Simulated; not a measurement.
# Ga2H2SrTl6Lu2, r2SCAN: a self-consistent calculation at fixed positions

Program: an electronic-structure code (development build), plane waves with its own PAW datasets. The cell is a stack of two films. It was generated, and needn't be a real material.

## Input

Lengths are in Å, energies in eV and positions fractional. Keys for the starting density, mixing and convergence are left out.

```yaml
crystal:
  lattice:
    - [4.494113, 0.088477, 0.093219]
    - [0.091468, 4.784725, 0.019623]
    - [0.284104, 0.057849, 14.551861]
  atoms:
    - { symbol: Ga, position: [0.535543, 0.869094, 0.132876] }
    - { symbol: Ga, position: [0.050451, 0.954643, 0.225242] }
    - { symbol: H, position: [0.568631, 0.49055, 0.14309] }
    - { symbol: H, position: [0.083203, 0.292139, 0.232855] }
    - { symbol: Sr, position: [0.045193, 0.371779, 0.042853] }
    - { symbol: Tl, position: [0.910781, 0.412073, 0.390193] }
    - { symbol: Tl, position: [0.88345, 0.441024, 0.727347] }
    - { symbol: Tl, position: [0.438462, 0.916355, 0.390142] }
    - { symbol: Tl, position: [0.394545, 0.908795, 0.730192] }
    - { symbol: Tl, position: [0.394076, 0.429179, 0.566761] }
    - { symbol: Tl, position: [0.400008, 0.398934, 0.894613] }
    - { symbol: Lu, position: [0.904768, 0.920954, 0.566772] }
    - { symbol: Lu, position: [0.864934, 0.927787, 0.89659] }
kpoints:
  mp_grid: { grid: [4, 4, 2], shift: [0.5, 0.5, 0.0] }
magnetization:
  spin_polarized: false
scf:
  occupations: { method: fermi_dirac, width: 0.0246 }
  lower_state_search: "off"
hamiltonian:
  pseudopotentials: { kind: paw }
  xc: r2scan
basis:
  ecutwfc: 500
```

## Result

- Free energy: -109405.5861 eV per cell, -8415.8143 eV per atom (its zero depends on the PAW datasets)
- Energy extrapolated to zero smearing: -109405.5767 eV per cell
- Valence electrons: 166
- k-points at the start of the run: 16
- Spin: not polarised

Electrons near each atom are the smooth valence density's integral over a sphere (radii in Å: Ga 1.40, H 0.66, Sr 1.40, Tl 1.40, Lu 1.40). The spheres may overlap, only waves up to 11 Å⁻¹ are summed, and the values aren't ionic charges.

| Atom | Electrons |
|---|---|
| Ga 1 | 11.92 |
| Ga 2 | 12.03 |
| H 3 | 0.63 |
| H 4 | 0.66 |
| Sr 5 | 8.13 |
| Tl 6 | 11.25 |
| Tl 7 | 11.35 |
| Tl 8 | 11.28 |
| Tl 9 | 11.37 |
| Tl 10 | 11.37 |
| Tl 11 | 11.50 |
| Lu 12 | 22.72 |
| Lu 13 | 22.76 |

Long-wave Fourier components of the smooth valence density, as its integral over the cell times exp(-iG·r), in electrons:

| h k l | d, Å | Re | Im |
|---|---|---|---|
| 0 0 1 | 14.543 | -6.71 | 20.2 |
| 0 0 2 | 7.271 | 7.58 | 2.98 |
| 0 0 3 | 4.848 | -14.3 | 21.2 |
| 0 1 0 | 4.782 | 31.7 | 15.9 |
| 0 1 1 | 4.552 | 2.35 | -5.77 |
| 0 1 -1 | 4.533 | 1.07 | 2.78 |
| 1 0 0 | 4.489 | 20.0 | 14.5 |
| 1 0 1 | 4.338 | -13.1 | 4.09 |
| 1 0 -1 | 4.242 | 6.49 | -2.49 |
| 0 1 2 | 4.008 | 3.86 | -6.80 |
| 0 1 -2 | 3.983 | -11.0 | -0.17 |
| 1 0 2 | 3.890 | -1.09 | 10.4 |
| 1 0 -2 | 3.753 | 9.17 | 5.23 |
| 0 0 4 | 3.636 | -26.6 | 4.91 |

This state isn't known to be the ground state.
